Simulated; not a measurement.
# IrMnO2, PBE: a self-consistent calculation at fixed positions

Program: an electronic-structure code (development build), plane waves with its own PAW datasets. The cell is a known structure type with other elements put in, then strained and with its atoms displaced. It was generated, and needn't be a real material.

## Input

Lengths are in Å, energies in eV and positions fractional. Keys for the starting density, mixing and convergence are left out.

```yaml
crystal:
  lattice:
    - [1.378215, 2.388349, -0.038012]
    - [-1.366308, 2.381474, -0.026915]
    - [-0.024181, -1.658214, 5.096035]
  atoms:
    - { symbol: Ir, position: [0.53715, 0.480764, 0.491527] }
    - { symbol: Mn, position: [0.033802, 0.991015, 0.002153] }
    - { symbol: O, position: [0.229005, 0.266686, 0.737967] }
    - { symbol: O, position: [0.704524, 0.731627, 0.276525] }
kpoints:
  mp_grid: { grid: [8, 8, 4], shift: [0.0, 0.0, 0.0] }
magnetization:
  spin_polarized: true
  magnetic_field: -14.49
scf:
  occupations: { method: fermi_dirac }
hamiltonian:
  pseudopotentials: { kind: paw }
  xc: pbe
basis:
  ecutwfc: 420
```

## Result

- Free energy: -16960.3464 eV per cell, -4240.0866 eV per atom (its zero depends on the PAW datasets)
- Energy extrapolated to zero smearing: -16960.3182 eV per cell
- Valence electrons: 44
- k-points at the start of the run: 132
- Spin: collinear
- Total spin moment of the cell: about -3.9 μB

Electrons near each atom are the smooth valence density's integral over a sphere (radii in Å: Ir 1.40, Mn 1.40, O 0.95). The spheres may overlap, only waves up to 11 Å⁻¹ are summed, and the values aren't ionic charges. The spin moments are the program's own, from other spheres that don't overlap.

| Atom | Electrons | Spin moment, μB |
|---|---|---|
| Ir 1 | 17.56 | -0.06 |
| Mn 2 | 15.17 | -3.11 |
| O 3 | 5.95 | -0.07 |
| O 4 | 6.10 | -0.07 |

Long-wave Fourier components of the smooth valence density, as its integral over the cell times exp(-iG·r), in electrons:

| h k l | d, Å | Re | Im |
|---|---|---|---|
| 0 0 1 | 5.073 | -2.14 | -0.84 |
| 0 0 2 | 2.536 | 10.2 | 1.34 |
| 1 1 -1 | 2.365 | 3.42 | 0.56 |
| 1 0 0 | 2.348 | 0.81 | -0.28 |
| 0 1 0 | 2.343 | 0.58 | -0.40 |
| 1 0 -1 | 2.288 | 8.63 | -5.53 |
| 0 1 -1 | 2.270 | 8.87 | 0.74 |
| 1 1 0 | 2.258 | 8.76 | -3.61 |
| 1 1 -2 | 2.045 | 19.0 | -0.61 |
| 0 1 1 | 2.008 | 19.4 | 1.10 |
| 1 0 1 | 2.002 | 19.1 | -1.76 |
| 1 0 -2 | 1.895 | 3.83 | 0.95 |
| 0 1 -2 | 1.878 | 3.81 | 0.71 |
| 1 1 1 | 1.853 | 1.49 | -0.96 |

This state isn't known to be the ground state.
